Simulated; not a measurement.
# K2Cl2, PBEsol with spin-orbit coupling: a self-consistent calculation at fixed positions

Program: an electronic-structure code (development build), plane waves with its own PAW datasets. The cell is strained, with displaced atoms. It was generated, and needn't be a real material.

## Input

Lengths are in Å, energies in eV and positions fractional. Keys for the starting density, mixing and convergence are left out.

```yaml
crystal:
  lattice:
    - [-3.299729, 0.010968, 3.311025]
    - [3.297702, 0.00321, 3.308998]
    - [-0.007758, 6.60834, 0.014178]
  atoms:
    - { symbol: K, position: [0.993216, 0.028472, 0.995779] }
    - { symbol: K, position: [0.475253, 0.44169, 0.50714] }
    - { symbol: Cl, position: [0.051995, 0.044355, 0.496593] }
    - { symbol: Cl, position: [0.456982, 0.544185, 0.989843] }
kpoints:
  mp_grid: { grid: [4, 4, 3], shift: [0.5, 0.5, 0.0] }
magnetization:
  noncollinear: true
  spin_orbit: true
scf:
  occupations: { method: fermi_dirac, width: 0.1128 }
hamiltonian:
  pseudopotentials: { kind: paw_fr }
  xc: pbesol
basis:
  ecutwfc: 420
```

## Result

- Free energy: -5161.1813 eV per cell, -1290.2953 eV per atom (its zero depends on the PAW datasets)
- Energy extrapolated to zero smearing: -5161.1813 eV per cell
- Valence electrons: 32
- k-points at the start of the run: 24
- Spin: spinor wavefunctions, with every site's spin moment under 0.01 μB

Electrons near each atom are the smooth valence density's integral over a sphere (radii in Å: K 1.40, Cl 1.28). The spheres may overlap, only waves up to 11 Å⁻¹ are summed, and the values aren't ionic charges.

| Atom | Electrons |
|---|---|
| K 1 | 7.80 |
| K 2 | 7.84 |
| Cl 3 | 6.21 |
| Cl 4 | 6.18 |

Long-wave Fourier components of the smooth valence density, as its integral over the cell times exp(-iG·r), in electrons:

| h k l | d, Å | Re | Im |
|---|---|---|---|
| 0 0 1 | 6.608 | -0.01 | 0.81 |
| 1 0 0 | 4.674 | -0.02 | -4.01 |
| 0 1 0 | 4.672 | 0.32 | -3.62 |
| 1 0 1 | 3.825 | 3.10 | 0.96 |
| 0 1 1 | 3.817 | 2.56 | 3.20 |
| 0 1 -1 | 3.812 | 2.53 | 4.17 |
| 1 0 -1 | 3.808 | 2.94 | 1.94 |
| 1 1 0 | 3.310 | 17.6 | -0.37 |
| 0 0 2 | 3.304 | 19.0 | 0.49 |
| 1 -1 0 | 3.299 | 18.2 | 1.97 |
| 1 1 1 | 2.965 | 1.10 | -0.70 |
| 1 1 -1 | 2.954 | 1.36 | -1.68 |
| 1 -1 1 | 2.954 | -0.63 | 4.56 |
| 1 -1 -1 | 2.949 | -0.43 | 3.62 |

This state isn't known to be the ground state.
